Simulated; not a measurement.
# Pr2Co2AlCH6Sr2CuTe, r2SCAN: a self-consistent calculation at fixed positions

Program: an electronic-structure code (development build), plane waves with its own PAW datasets. The cell is a stack of two films. It was generated, and needn't be a real material.

## Input

Lengths are in Å, energies in eV and positions fractional. Keys for the starting density, mixing and convergence are left out.

```yaml
crystal:
  lattice:
    - [4.754969, -0.048641, 0.016199]
    - [2.324464, 5.087796, -0.000245]
    - [0.035461, -0.016758, 10.488639]
  atoms:
    - { symbol: Pr, position: [0.102186, 0.327084, 0.261016] }
    - { symbol: Pr, position: [0.834323, 0.839797, 0.09319] }
    - { symbol: Co, position: [0.377347, 0.769881, 0.305064] }
    - { symbol: Co, position: [0.558023, 0.409209, 0.044667] }
    - { symbol: Al, position: [0.808144, 0.914529, 0.388593] }
    - { symbol: C, position: [0.469991, 0.579014, 0.177501] }
    - { symbol: H, position: [0.175537, 0.61718, 0.763129] }
    - { symbol: H, position: [0.661186, 0.651194, 0.814334] }
    - { symbol: H, position: [0.713793, 0.374564, 0.56979] }
    - { symbol: H, position: [0.222189, 0.320051, 0.530815] }
    - { symbol: H, position: [0.143359, 0.099306, 0.799653] }
    - { symbol: H, position: [0.738541, 0.89498, 0.533778] }
    - { symbol: Sr, position: [0.27602, 0.839436, 0.555507] }
    - { symbol: Sr, position: [0.612933, 0.13824, 0.795173] }
    - { symbol: Cu, position: [0.963356, 0.487088, 0.668148] }
    - { symbol: Te, position: [0.313971, 0.786432, 0.903261] }
kpoints:
  mp_grid: { grid: [4, 4, 2], shift: [0.0, 0.0, 0.0] }
magnetization:
  spin_polarized: false
scf:
  occupations: { method: fermi_dirac }
  lower_state_search: standard
hamiltonian:
  pseudopotentials: { kind: paw }
  xc: r2scan
basis:
  ecutwfc: 500
```

## Result

- Free energy: -45779.1358 eV per cell, -2861.1960 eV per atom (its zero depends on the PAW datasets)
- Energy extrapolated to zero smearing: -45778.7545 eV per cell
- Valence electrons: 128
- k-points at the start of the run: 20
- Spin: not polarised

Electrons near each atom are the smooth valence density's integral over a sphere (radii in Å: Pr 1.40, Co 1.39, Al 1.40, C 1.06, H 0.66, Sr 1.40, Cu 1.40, Te 1.40). The spheres may overlap, only waves up to 11 Å⁻¹ are summed, and the values aren't ionic charges.

| Atom | Electrons |
|---|---|
| Pr 1 | 10.35 |
| Pr 2 | 10.49 |
| Co 3 | 17.32 |
| Co 4 | 17.33 |
| Al 5 | 2.30 |
| C 6 | 4.27 |
| H 7 | 0.66 |
| H 8 | 0.64 |
| H 9 | 0.60 |
| H 10 | 0.60 |
| H 11 | 0.67 |
| H 12 | 0.74 |
| Sr 13 | 8.18 |
| Sr 14 | 8.12 |
| Cu 15 | 18.47 |
| Te 16 | 14.45 |

Long-wave Fourier components of the smooth valence density, as its integral over the cell times exp(-iG·r), in electrons:

| h k l | d, Å | Re | Im |
|---|---|---|---|
| 0 0 1 | 10.488 | 14.3 | -3.54 |
| 0 0 2 | 5.244 | -11.1 | -10.1 |
| 0 1 0 | 5.111 | -18.2 | 20.6 |
| 0 1 -1 | 4.600 | -9.06 | 1.99 |
| 0 1 1 | 4.589 | 4.87 | -4.67 |
| 1 0 0 | 4.345 | -10.0 | -11.5 |
| 1 1 0 | 4.277 | 12.6 | -14.8 |
| 1 0 1 | 4.025 | -27.0 | 22.8 |
| 1 0 -1 | 4.004 | -12.6 | -5.52 |
| 1 1 1 | 3.967 | 15.9 | 0.81 |
| 1 1 -1 | 3.954 | 25.9 | 24.8 |
| 0 1 -2 | 3.666 | 16.0 | -21.1 |
| 0 1 2 | 3.655 | -8.49 | 23.8 |
| 0 0 3 | 3.496 | 21.9 | 7.79 |

This state isn't known to be the ground state.
